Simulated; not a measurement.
# P2B2O8, PBE: a self-consistent calculation at fixed positions

Program: an electronic-structure code (development build), plane waves with its own PAW datasets. The cell is strained, with displaced atoms. It was generated, and needn't be a real material.

## Input

Lengths are in Å, energies in eV and positions fractional. Keys for the starting density, mixing and convergence are left out.

```yaml
crystal:
  lattice:
    - [-2.056299, 2.245817, 3.215692]
    - [4.117533, -0.150209, 0.101218]
    - [1.75588, 6.652628, -3.356349]
  atoms:
    - { symbol: P, position: [0.038242, 0.060027, 0.975885] }
    - { symbol: P, position: [0.501523, 0.024776, 0.486083] }
    - { symbol: B, position: [0.135625, 0.270641, 0.628481] }
    - { symbol: B, position: [0.615643, 0.244309, 0.122663] }
    - { symbol: O, position: [0.327482, 0.259714, 0.068958] }
    - { symbol: O, position: [0.817507, 0.278408, 0.554939] }
    - { symbol: O, position: [0.231974, 0.180882, 0.515551] }
    - { symbol: O, position: [0.718815, 0.148496, 0.001525] }
    - { symbol: O, position: [0.099909, 0.005851, 0.816154] }
    - { symbol: O, position: [0.583989, 0.043544, 0.291584] }
    - { symbol: O, position: [0.376533, 0.619046, 0.622046] }
    - { symbol: O, position: [0.903553, 0.646543, 0.129215] }
kpoints:
  mp_grid: { grid: [5, 5, 3], shift: [0.0, 0.5, 0.0] }
magnetization:
  spin_polarized: false
scf:
  occupations: { method: fermi_dirac }
  lower_state_search: "off"
hamiltonian:
  pseudopotentials: { kind: paw }
  xc: pbe
basis:
  ecutwfc: 420
```

## Result

- Free energy: -6361.7635 eV per cell, -530.1470 eV per atom (its zero depends on the PAW datasets)
- Energy extrapolated to zero smearing: -6361.7635 eV per cell
- Valence electrons: 64
- k-points at the start of the run: 38
- Spin: not polarised

Electrons near each atom are the smooth valence density's integral over a sphere (radii in Å: P 1.39, B 1.15, O 0.95). The spheres may overlap, only waves up to 11 Å⁻¹ are summed, and the values aren't ionic charges.

| Atom | Electrons |
|---|---|
| P 1 | 10.34 |
| P 2 | 9.29 |
| B 3 | 6.64 |
| B 4 | 6.57 |
| O 5 | 6.22 |
| O 6 | 6.07 |
| O 7 | 6.30 |
| O 8 | 6.18 |
| O 9 | 6.21 |
| O 10 | 6.12 |
| O 11 | 6.08 |
| O 12 | 5.87 |

Long-wave Fourier components of the smooth valence density, as its integral over the cell times exp(-iG·r), in electrons:

| h k l | d, Å | Re | Im |
|---|---|---|---|
| 0 0 1 | 7.468 | 0.62 | -0.23 |
| 1 0 0 | 3.894 | -0.56 | -1.62 |
| 0 0 2 | 3.734 | 13.5 | -14.0 |
| 1 0 1 | 3.633 | 13.4 | 11.0 |
| 1 -1 0 | 3.624 | -0.73 | -1.89 |
| 0 1 0 | 3.561 | 10.6 | -16.3 |
| 0 1 1 | 3.529 | 2.33 | 0.35 |
| 1 -1 -1 | 3.416 | 10.2 | -15.7 |
| 1 0 -1 | 3.297 | -3.11 | -0.67 |
| 1 -1 1 | 3.124 | -1.46 | -1.24 |
| 0 1 -1 | 2.971 | 2.98 | 1.14 |
| 0 1 2 | 2.916 | -2.00 | -1.09 |
| 1 0 2 | 2.870 | -0.82 | 0.80 |
| 1 -1 -2 | 2.762 | 0.30 | 1.45 |

This state isn't known to be the ground state.
